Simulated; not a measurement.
# Li4Er4O8, LDA: a self-consistent calculation at fixed positions

Program: an electronic-structure code (development build), plane waves with its own PAW datasets. The cell is a known structure type with other elements put in, at an estimated volume. It was generated, and needn't be a real material.

## Input

Lengths are in Å, energies in eV and positions fractional. Keys for the starting density, mixing and convergence are left out.

```yaml
crystal:
  lattice:
    - [6.138435, 0.0, 0.0]
    - [0.0, 6.203631, 0.0]
    - [-3.000702, 0.0, 5.458252]
  atoms:
    - { symbol: Li, position: [0.25, 0.625, 0.0] }
    - { symbol: Li, position: [0.75, 0.125, 0.5] }
    - { symbol: Li, position: [0.75, 0.375, 0.0] }
    - { symbol: Li, position: [0.25, 0.875, 0.5] }
    - { symbol: Er, position: [0.25, 0.125, 0.0] }
    - { symbol: Er, position: [0.75, 0.625, 0.5] }
    - { symbol: Er, position: [0.75, 0.875, 0.0] }
    - { symbol: Er, position: [0.25, 0.375, 0.5] }
    - { symbol: O, position: [0.0, 0.15, 0.2] }
    - { symbol: O, position: [0.0, 0.65, 0.3] }
    - { symbol: O, position: [0.0, 0.85, 0.8] }
    - { symbol: O, position: [0.0, 0.35, 0.7] }
    - { symbol: O, position: [0.45, 0.1, 0.75] }
    - { symbol: O, position: [0.55, 0.6, 0.75] }
    - { symbol: O, position: [0.55, 0.9, 0.25] }
    - { symbol: O, position: [0.45, 0.4, 0.25] }
kpoints:
  mp_grid: { grid: [4, 3, 4], shift: [0.0, 0.0, 0.0] }
magnetization:
  spin_polarized: false
scf:
  occupations: { method: fermi_dirac }
  lower_state_search: "off"
hamiltonian:
  pseudopotentials: { kind: paw }
  xc: lda
basis:
  ecutwfc: 420
```

## Result

- Free energy: -52718.7837 eV per cell, -3294.9240 eV per atom (its zero depends on the PAW datasets)
- Energy extrapolated to zero smearing: -52717.7169 eV per cell
- Valence electrons: 148
- k-points at the start of the run: 20
- Spin: not polarised

Electrons near each atom are the smooth valence density's integral over a sphere (radii in Å: Li 1.40, Er 1.40, O 0.95). The spheres may overlap, only waves up to 11 Å⁻¹ are summed, and the values aren't ionic charges.

| Atom | Electrons |
|---|---|
| Li 1 | 3.00 |
| Li 2 | 3.00 |
| Li 3 | 3.00 |
| Li 4 | 3.00 |
| Er 5 | 20.18 |
| Er 6 | 20.18 |
| Er 7 | 20.18 |
| Er 8 | 20.18 |
| O 9 | 5.62 |
| O 10 | 5.62 |
| O 11 | 5.62 |
| O 12 | 5.62 |
| O 13 | 5.62 |
| O 14 | 5.62 |
| O 15 | 5.62 |
| O 16 | 5.62 |

Long-wave Fourier components of the smooth valence density, as the integral over the cell of the density times exp(-iG·r), in electrons:

| h k l | d, Å | Re | Im |
|---|---|---|---|
| 1 0 0 | 5.379 | 1.15 | 0.00 |
| 0 1 1 | 4.098 | 46.1 | 0.00 |
| 0 1 -1 | 4.098 | 46.1 | 0.00 |
| 1 1 0 | 4.064 | -45.9 | 0.00 |
| 1 -1 0 | 4.064 | 45.9 | 0.00 |
| 1 1 -1 | 4.039 | -1.49 | 0.00 |
| 1 -1 -1 | 4.039 | -1.49 | 0.00 |
| 1 0 -2 | 3.113 | 2.73 | 0.00 |
| 1 1 1 | 2.807 | 7.54 | 0.00 |
| 1 -1 1 | 2.807 | 7.54 | 0.00 |
| 1 1 -2 | 2.782 | -22.6 | 0.00 |
| 1 -1 -2 | 2.782 | 22.6 | 0.00 |
| 2 1 -1 | 2.751 | -22.4 | 0.00 |
| 2 -1 -1 | 2.751 | -22.4 | 0.00 |

This state isn't known to be the ground state. Spin polarisation was switched off, and a magnetic state may lie much lower.
